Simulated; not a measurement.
# Zr2Se2Ge2, a composed functional: a self-consistent calculation at fixed positions

Program: an electronic-structure code (development build), plane waves with its own PAW datasets. The cell is a known structure type with other elements put in, at an estimated volume. It was generated, and needn't be a real material.

## Input

Lengths are in Å, energies in eV and positions fractional. Keys for the starting density, mixing and convergence are left out.

```yaml
crystal:
  lattice:
    - [3.707269, 0.0, 0.0]
    - [0.0, 3.707269, 0.0]
    - [0.0, 0.0, 8.198729]
  atoms:
    - { symbol: Zr, position: [0.0, 0.5, 0.276] }
    - { symbol: Zr, position: [0.5, 0.0, 0.724] }
    - { symbol: Se, position: [0.0, 0.5, 0.622] }
    - { symbol: Se, position: [0.5, 0.0, 0.378] }
    - { symbol: Ge, position: [0.0, 0.0, 0.0] }
    - { symbol: Ge, position: [0.5, 0.5, 0.0] }
kpoints:
  mp_grid: { grid: [3, 3, 1], shift: [0, 0, 0] }
magnetization:
  spin_polarized: false
scf:
  occupations: { method: gaussian, width: 0.0137 }
hamiltonian:
  pseudopotentials: { kind: paw }
  xc: { exchange: pbe, correlation: pbe, exx: { coeff: 0.323 } }
basis:
  ecutwfc: 420
```

## Result

The hybrid ran on the mesh above. Its free energy and density were then corrected to a 5×5×3 mesh, by adding the change that a PBE run showed between the two meshes.

- Free energy: -27913.6457 eV per cell, -4652.2743 eV per atom (its zero depends on the PAW datasets)
- Valence electrons: 84
- k-points at the start of the run: 3
- Spin: not polarised

Electrons near each atom are the smooth valence density's integral over a sphere (radii in Å: Zr 1.40, Se 1.40, Ge 1.40). The spheres may overlap, only waves up to 11 Å⁻¹ are summed, and the values aren't ionic charges.

| Atom | Electrons |
|---|---|
| Zr 1 | 9.93 |
| Zr 2 | 9.93 |
| Se 3 | 15.31 |
| Se 4 | 15.31 |
| Ge 5 | 13.19 |
| Ge 6 | 13.19 |

Long-wave Fourier components of the smooth valence density, as its integral over the cell times exp(-iG·r), in electrons:

| h k l | d, Å | Re | Im |
|---|---|---|---|
| 0 0 1 | 8.199 | 1.20 | 0.00 |
| 0 0 2 | 4.099 | 8.53 | 0.00 |
| 0 1 1 | 3.378 | 0.00 | -3.14 |
| 0 1 -1 | 3.378 | 0.00 | 3.14 |
| 1 0 1 | 3.378 | 0.00 | 3.14 |
| 1 0 -1 | 3.378 | 0.00 | -3.14 |
| 0 1 2 | 2.750 | 0.00 | 17.2 |
| 0 1 -2 | 2.750 | 0.00 | -17.2 |
| 1 0 2 | 2.750 | 0.00 | -17.2 |
| 1 0 -2 | 2.750 | 0.00 | 17.2 |
| 0 0 3 | 2.733 | 36.5 | 0.00 |
| 1 1 0 | 2.621 | -11.8 | 0.00 |
| 1 -1 0 | 2.621 | -11.8 | 0.00 |
| 1 1 1 | 2.497 | 32.5 | 0.00 |

This state isn't known to be the ground state.
